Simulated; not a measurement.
# S4Cl4Zn6, r2SCAN: a self-consistent calculation at fixed positions

Program: an electronic-structure code (development build), plane waves with its own PAW datasets. The cell is a known structure type with other elements put in, then strained and with its atoms displaced. It was generated, and needn't be a real material.

## Input

Lengths are in Å, energies in eV and positions fractional. Keys for the starting density, mixing and convergence are left out.

```yaml
crystal:
  lattice:
    - [-4.179237, 4.17421, 4.191495]
    - [4.14188, -4.158263, 4.13819]
    - [4.205439, 4.184464, -4.175548]
  atoms:
    - { symbol: S, position: [0.562619, 0.567398, 0.580821] }
    - { symbol: S, position: [0.487533, 0.987461, 0.955851] }
    - { symbol: S, position: [0.947372, 0.492644, 0.00642] }
    - { symbol: S, position: [0.992115, 0.948643, 0.500094] }
    - { symbol: Cl, position: [0.030976, 0.036439, 0.038931] }
    - { symbol: Cl, position: [0.493894, 0.992316, 0.481929] }
    - { symbol: Cl, position: [0.461093, 0.501136, 0.0004] }
    - { symbol: Cl, position: [0.007121, 0.479052, 0.510814] }
    - { symbol: Zn, position: [0.241538, 0.547105, 0.30162] }
    - { symbol: Zn, position: [0.736203, 0.923185, 0.185792] }
    - { symbol: Zn, position: [0.303558, 0.246265, 0.557242] }
    - { symbol: Zn, position: [0.198795, 0.756515, 0.952078] }
    - { symbol: Zn, position: [0.563719, 0.292453, 0.262587] }
    - { symbol: Zn, position: [0.962045, 0.229846, 0.7678] }
kpoints:
  mp_grid: { grid: [3, 3, 3], shift: [0.5, 0.0, 0.5] }
magnetization:
  spin_polarized: false
scf:
  occupations: { method: fermi_dirac, width: 0.0214 }
  lower_state_search: "off"
hamiltonian:
  pseudopotentials: { kind: paw }
  xc: r2scan
basis:
  ecutwfc: 500
```

## Result

- Free energy: -27923.9847 eV per cell, -1994.5703 eV per atom (its zero depends on the PAW datasets)
- Energy extrapolated to zero smearing: -27923.9847 eV per cell
- Valence electrons: 124
- k-points at the start of the run: 14
- Spin: not polarised

Electrons near each atom are the smooth valence density's integral over a sphere (radii in Å: S 1.32, Cl 1.28, Zn 1.40). The spheres may overlap, only waves up to 11 Å⁻¹ are summed, and the values aren't ionic charges.

| Atom | Electrons |
|---|---|
| S 1 | 5.26 |
| S 2 | 5.43 |
| S 3 | 5.42 |
| S 4 | 5.32 |
| Cl 5 | 6.21 |
| Cl 6 | 6.21 |
| Cl 7 | 6.23 |
| Cl 8 | 6.22 |
| Zn 9 | 11.10 |
| Zn 10 | 11.17 |
| Zn 11 | 11.11 |
| Zn 12 | 11.21 |
| Zn 13 | 11.02 |
| Zn 14 | 11.20 |

Long-wave Fourier components of the smooth valence density, as its integral over the cell times exp(-iG·r), in electrons:

| h k l | d, Å | Re | Im |
|---|---|---|---|
| 0 0 1 | 5.925 | 1.57 | -11.2 |
| 1 0 -1 | 5.923 | -0.02 | -11.5 |
| 1 0 0 | 5.912 | 0.21 | -13.2 |
| 0 1 -1 | 5.889 | -0.79 | 14.5 |
| 1 -1 0 | 5.888 | -2.17 | 12.5 |
| 0 1 0 | 5.870 | -1.43 | -10.8 |
| 1 -1 1 | 4.179 | -10.5 | 3.14 |
| 1 -1 -1 | 4.173 | -10.2 | 2.25 |
| 1 1 -1 | 4.165 | -12.1 | -1.68 |
| 1 0 -2 | 3.422 | -9.38 | -20.6 |
| 0 1 -2 | 3.417 | 9.15 | 20.4 |
| 1 0 1 | 3.416 | 11.7 | 18.4 |
| 2 0 -1 | 3.415 | 11.5 | -19.4 |
| 1 1 -2 | 3.413 | -7.31 | -21.1 |

This state isn't known to be the ground state.
